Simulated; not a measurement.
# Sn2PNi2, PBEsol: a self-consistent calculation at fixed positions

Program: an electronic-structure code (development build), plane waves with its own PAW datasets. The cell is a known structure type with other elements put in, at an estimated volume. It was generated, and needn't be a real material.

## Input

Lengths are in Å, energies in eV and positions fractional. Keys for the starting density, mixing and convergence are left out.

```yaml
crystal:
  lattice:
    - [0.0, 4.20386, 0.0]
    - [4.20386, 0.0, 0.0]
    - [2.10193, 2.10193, -4.801315]
  atoms:
    - { symbol: Sn, position: [0.375, 0.375, 0.25] }
    - { symbol: Sn, position: [0.625, 0.625, 0.75] }
    - { symbol: P, position: [0.0, 0.0, 0.0] }
    - { symbol: Ni, position: [0.75, 0.25, 0.5] }
    - { symbol: Ni, position: [0.25, 0.75, 0.5] }
kpoints:
  mp_grid: { grid: [5, 5, 4], shift: [0.0, 0.0, 0.5] }
magnetization:
  spin_polarized: false
scf:
  occupations: { method: fermi_dirac }
  lower_state_search: "off"
hamiltonian:
  pseudopotentials: { kind: paw }
  xc: pbesol
basis:
  ecutwfc: 420
```

## Result

- Free energy: -24246.7013 eV per cell, -4849.3403 eV per atom (its zero depends on the PAW datasets)
- Energy extrapolated to zero smearing: -24246.6521 eV per cell
- Valence electrons: 69
- k-points at the start of the run: 30
- Spin: not polarised

Electrons near each atom are the smooth valence density's integral over a sphere (radii in Å: Sn 1.40, P 1.39, Ni 1.38). The spheres may overlap, only waves up to 11 Å⁻¹ are summed, and the values aren't ionic charges.

| Atom | Electrons |
|---|---|
| Sn 1 | 12.78 |
| Sn 2 | 12.78 |
| P 3 | 3.97 |
| Ni 4 | 17.91 |
| Ni 5 | 17.91 |

Long-wave Fourier components of the smooth valence density, as its integral over the cell times exp(-iG·r), in electrons:

| h k l | d, Å | Re | Im |
|---|---|---|---|
| 0 0 1 | 4.801 | -28.6 | 0.00 |
| 0 1 0 | 3.851 | -11.2 | 0.00 |
| 0 1 1 | 3.851 | -11.2 | 0.00 |
| 1 0 0 | 3.851 | -11.2 | 0.00 |
| 1 0 1 | 3.851 | -11.2 | 0.00 |
| 1 1 1 | 2.973 | -9.35 | 0.00 |
| 1 -1 0 | 2.973 | -9.35 | 0.00 |
| 0 1 2 | 2.547 | 10.9 | 0.00 |
| 0 1 -1 | 2.547 | 10.9 | 0.00 |
| 1 0 2 | 2.547 | 10.9 | 0.00 |
| 1 0 -1 | 2.547 | 10.9 | 0.00 |
| 1 1 0 | 2.527 | 25.8 | 0.00 |
| 1 1 2 | 2.527 | 25.8 | 0.00 |
| 1 -1 1 | 2.527 | 25.8 | 0.00 |

This state isn't known to be the ground state.
